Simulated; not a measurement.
# In3SnAs4Ca2, r2SCAN: a self-consistent calculation at fixed positions

Program: an electronic-structure code (development build), plane waves with its own PAW datasets. The cell is a crystal's, with a point defect. It was generated, and needn't be a real material.

## Input

Lengths are in Å, energies in eV and positions fractional. Keys for the starting density, mixing and convergence are left out.

```yaml
crystal:
  lattice:
    - [4.163282, 0.041536, 0.012834]
    - [-2.04567, 3.617054, -0.032156]
    - [0.054844, -0.127, 17.943407]
  atoms:
    - { symbol: In, position: [0.36592, 0.743243, 0.177538] }
    - { symbol: Sn, position: [0.674423, 0.349374, 0.669736] }
    - { symbol: In, position: [0.35807, 0.657118, 0.341815] }
    - { symbol: In, position: [0.611937, 0.37637, 0.826869] }
    - { symbol: As, position: [0.221174, 0.656082, 0.621436] }
    - { symbol: As, position: [0.676596, 0.262428, 0.08969] }
    - { symbol: As, position: [0.317479, 0.687321, 0.891974] }
    - { symbol: As, position: [0.59756, 0.301893, 0.38009] }
    - { symbol: Ca, position: [0.040744, 0.107095, 0.98786] }
    - { symbol: Ca, position: [0.907011, 0.9249, 0.503126] }
kpoints:
  mp_grid: { grid: [5, 5, 1], shift: [0.0, 0.5, 0.0] }
magnetization:
  spin_polarized: false
scf:
  occupations: { method: fermi_dirac }
  lower_state_search: "off"
hamiltonian:
  pseudopotentials: { kind: paw }
  xc: r2scan
basis:
  ecutwfc: 500
```

## Result

- Free energy: -45978.3786 eV per cell, -4597.8379 eV per atom (its zero depends on the PAW datasets)
- Energy extrapolated to zero smearing: -45978.3510 eV per cell
- Valence electrons: 133
- k-points at the start of the run: 13
- Spin: not polarised

Electrons near each atom are the smooth valence density's integral over a sphere (radii in Å: In 1.40, Sn 1.40, As 1.40, Ca 1.40). The spheres may overlap, only waves up to 11 Å⁻¹ are summed, and the values aren't ionic charges.

| Atom | Electrons |
|---|---|
| In 1 | 11.37 |
| Sn 2 | 12.54 |
| In 3 | 11.71 |
| In 4 | 11.50 |
| As 5 | 14.47 |
| As 6 | 14.18 |
| As 7 | 14.28 |
| As 8 | 14.43 |
| Ca 9 | 8.52 |
| Ca 10 | 8.33 |

Long-wave Fourier components of the smooth valence density, as its integral over the cell times exp(-iG·r), in electrons:

| h k l | d, Å | Re | Im |
|---|---|---|---|
| 0 0 1 | 17.942 | 0.51 | 3.58 |
| 0 0 2 | 8.971 | 2.74 | 2.37 |
| 0 0 3 | 5.981 | 10.6 | -0.82 |
| 0 0 4 | 4.485 | -46.6 | 0.13 |
| 1 0 0 | 3.644 | -27.7 | -2.23 |
| 0 1 0 | 3.637 | -21.5 | -1.14 |
| 0 0 5 | 3.588 | 0.65 | -4.01 |
| 1 -1 0 | 3.582 | -31.2 | -3.26 |
| 0 1 -1 | 3.574 | 4.90 | 2.92 |
| 1 0 -1 | 3.572 | -2.60 | -10.1 |
| 1 0 1 | 3.570 | -2.03 | 6.28 |
| 0 1 1 | 3.555 | 4.37 | -16.0 |
| 1 -1 1 | 3.521 | 4.49 | 6.96 |
| 1 -1 -1 | 3.505 | -11.8 | 5.59 |

This state isn't known to be the ground state.
